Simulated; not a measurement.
# ScInH2Tl2Bi2S4, a composed functional: a self-consistent calculation at fixed positions

Program: an electronic-structure code (development build), plane waves with its own PAW datasets. The cell is a stack of two films. It was generated, and needn't be a real material.

## Input

Lengths are in Å, energies in eV and positions fractional. Keys for the starting density, mixing and convergence are left out.

```yaml
crystal:
  lattice:
    - [4.12615, -0.008436, -0.003163]
    - [2.070379, -3.594992, -0.046233]
    - [-0.014045, 0.228944, 18.231741]
  atoms:
    - { symbol: Sc, position: [0.229147, 0.809776, 0.012332] }
    - { symbol: In, position: [0.830312, 0.4794, 0.116277] }
    - { symbol: H, position: [0.21036, 0.895379, 0.173599] }
    - { symbol: H, position: [0.465526, 0.185995, 0.074525] }
    - { symbol: Tl, position: [0.691644, 0.800618, 0.355714] }
    - { symbol: Tl, position: [0.334521, 0.424022, 0.729488] }
    - { symbol: Bi, position: [0.979717, 0.102913, 0.56595] }
    - { symbol: Bi, position: [0.719989, 0.799933, 0.930428] }
    - { symbol: S, position: [0.376504, 0.370355, 0.467183] }
    - { symbol: S, position: [0.981655, 0.123153, 0.853205] }
    - { symbol: S, position: [0.022117, 0.085581, 0.259549] }
    - { symbol: S, position: [0.708679, 0.713907, 0.625202] }
kpoints:
  mp_grid: { grid: [5, 5, 1], shift: [0.5, 0.5, 0.5] }
magnetization:
  spin_polarized: false
scf:
  occupations: { method: gaussian, width: 0.0133 }
  lower_state_search: "off"
hamiltonian:
  pseudopotentials: { kind: paw }
  xc: { exchange: { rpbe: 0.19, b88: 0.81 }, correlation: lda }
basis:
  ecutwfc: 420
```

## Result

- Free energy: -59776.6275 eV per cell, -4981.3856 eV per atom (its zero depends on the PAW datasets)
- Energy extrapolated to zero smearing: -59776.6274 eV per cell
- Valence electrons: 106
- k-points at the start of the run: 13
- Spin: not polarised

Electrons near each atom are the smooth valence density's integral over a sphere (radii in Å: Sc 1.40, In 1.40, H 0.66, Tl 1.40, Bi 1.40, S 1.32). The spheres may overlap, only waves up to 11 Å⁻¹ are summed, and the values aren't ionic charges.

| Atom | Electrons |
|---|---|
| Sc 1 | 9.83 |
| In 2 | 11.39 |
| H 3 | 0.58 |
| H 4 | 0.60 |
| Tl 5 | 11.22 |
| Tl 6 | 11.23 |
| Bi 7 | 12.79 |
| Bi 8 | 13.11 |
| S 9 | 5.24 |
| S 10 | 5.31 |
| S 11 | 5.20 |
| S 12 | 5.53 |

Long-wave Fourier components of the smooth valence density, as its integral over the cell times exp(-iG·r), in electrons:

| h k l | d, Å | Re | Im |
|---|---|---|---|
| 0 0 1 | 18.227 | 5.26 | 5.78 |
| 0 0 2 | 9.114 | 13.2 | -3.34 |
| 0 0 3 | 6.076 | 10.8 | 4.73 |
| 0 0 4 | 4.557 | -5.96 | -4.58 |
| 0 0 5 | 3.646 | -6.07 | 19.7 |
| 0 1 0 | 3.590 | 2.72 | 9.57 |
| 1 1 0 | 3.584 | -2.78 | -7.72 |
| 1 0 0 | 3.571 | 8.12 | 11.2 |
| 0 1 -1 | 3.539 | -9.17 | 14.1 |
| 1 1 -1 | 3.526 | 8.62 | -11.0 |
| 1 0 1 | 3.512 | 9.26 | -0.57 |
| 1 1 1 | 3.507 | -13.6 | -1.40 |
| 0 1 1 | 3.506 | 1.54 | 11.7 |
| 1 0 -1 | 3.497 | -8.08 | 3.82 |

This state isn't known to be the ground state.
